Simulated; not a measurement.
# Dy2Cs2Cd2Se6, r2SCAN: a self-consistent calculation at fixed positions

Program: an electronic-structure code (development build), plane waves with its own PAW datasets. The cell is disordered. It was generated, and needn't be a real material.

## Input

Lengths are in Å, energies in eV and positions fractional. Keys for the starting density, mixing and convergence are left out.

```yaml
crystal:
  lattice:
    - [7.040308, -0.988038, 0.010666]
    - [-0.086761, 8.007262, 1.48799]
    - [-1.273427, 1.086912, 6.948973]
  atoms:
    - { symbol: Dy, position: [0.380261, 0.221354, 0.284851] }
    - { symbol: Dy, position: [0.876396, 0.327246, 0.250899] }
    - { symbol: Cs, position: [0.441058, 0.958514, 0.894593] }
    - { symbol: Cs, position: [0.848141, 0.865057, 0.602255] }
    - { symbol: Cd, position: [0.364021, 0.406744, 0.657119] }
    - { symbol: Cd, position: [0.158956, 0.552966, 0.941164] }
    - { symbol: Se, position: [0.55266, 0.542167, 0.966785] }
    - { symbol: Se, position: [0.744184, 0.356271, 0.81071] }
    - { symbol: Se, position: [0.168701, 0.860903, 0.287399] }
    - { symbol: Se, position: [0.99738, 0.504763, 0.572549] }
    - { symbol: Se, position: [0.855397, 0.726262, 0.104829] }
    - { symbol: Se, position: [0.596887, 0.592008, 0.346584] }
kpoints:
  mp_grid: { grid: [3, 3, 3], shift: [0.0, 0.0, 0.0] }
magnetization:
  spin_polarized: false
scf:
  occupations: { method: fermi_dirac }
  lower_state_search: standard
hamiltonian:
  pseudopotentials: { kind: paw }
  xc: r2scan
basis:
  ecutwfc: 500
```

## Result

- Free energy: -82008.3108 eV per cell, -6834.0259 eV per atom (its zero depends on the PAW datasets)
- Energy extrapolated to zero smearing: -82007.9085 eV per cell
- Valence electrons: 194
- k-points at the start of the run: 14
- Spin: not polarised

Electrons near each atom are the smooth valence density's integral over a sphere (radii in Å: Dy 1.40, Cs 1.40, Cd 1.40, Se 1.40). The spheres may overlap, only waves up to 11 Å⁻¹ are summed, and the values aren't ionic charges.

| Atom | Electrons |
|---|---|
| Dy 1 | 17.76 |
| Dy 2 | 17.80 |
| Cs 3 | 6.70 |
| Cs 4 | 6.69 |
| Cd 5 | 18.69 |
| Cd 6 | 18.71 |
| Se 7 | 15.06 |
| Se 8 | 14.97 |
| Se 9 | 14.93 |
| Se 10 | 15.00 |
| Se 11 | 14.97 |
| Se 12 | 14.96 |

Long-wave Fourier components of the smooth valence density, as the integral over the cell of the density times exp(-iG·r), in electrons:

| h k l | d, Å | Re | Im |
|---|---|---|---|
| 0 1 0 | 7.661 | -70.3 | -3.63 |
| 1 0 0 | 6.944 | -0.41 | 1.19 |
| 0 0 1 | 6.665 | 9.39 | -17.2 |
| 0 1 1 | 6.038 | -1.69 | -6.99 |
| 1 -1 0 | 5.389 | 4.18 | -28.0 |
| 1 0 -1 | 5.240 | -5.73 | 13.8 |
| 1 -1 -1 | 5.131 | 16.3 | 10.7 |
| 1 1 0 | 4.931 | -0.64 | 5.49 |
| 1 0 1 | 4.468 | -0.39 | 0.46 |
| 0 1 -1 | 4.399 | -13.3 | 35.4 |
| 1 1 1 | 4.140 | -18.4 | 1.59 |
| 0 2 1 | 3.880 | -13.4 | 25.5 |
| 0 2 0 | 3.830 | 10.7 | 20.8 |
| 1 1 -1 | 3.809 | 31.4 | -1.04 |

This state isn't known to be the ground state. Spin polarisation was switched off, and a magnetic state may lie much lower.
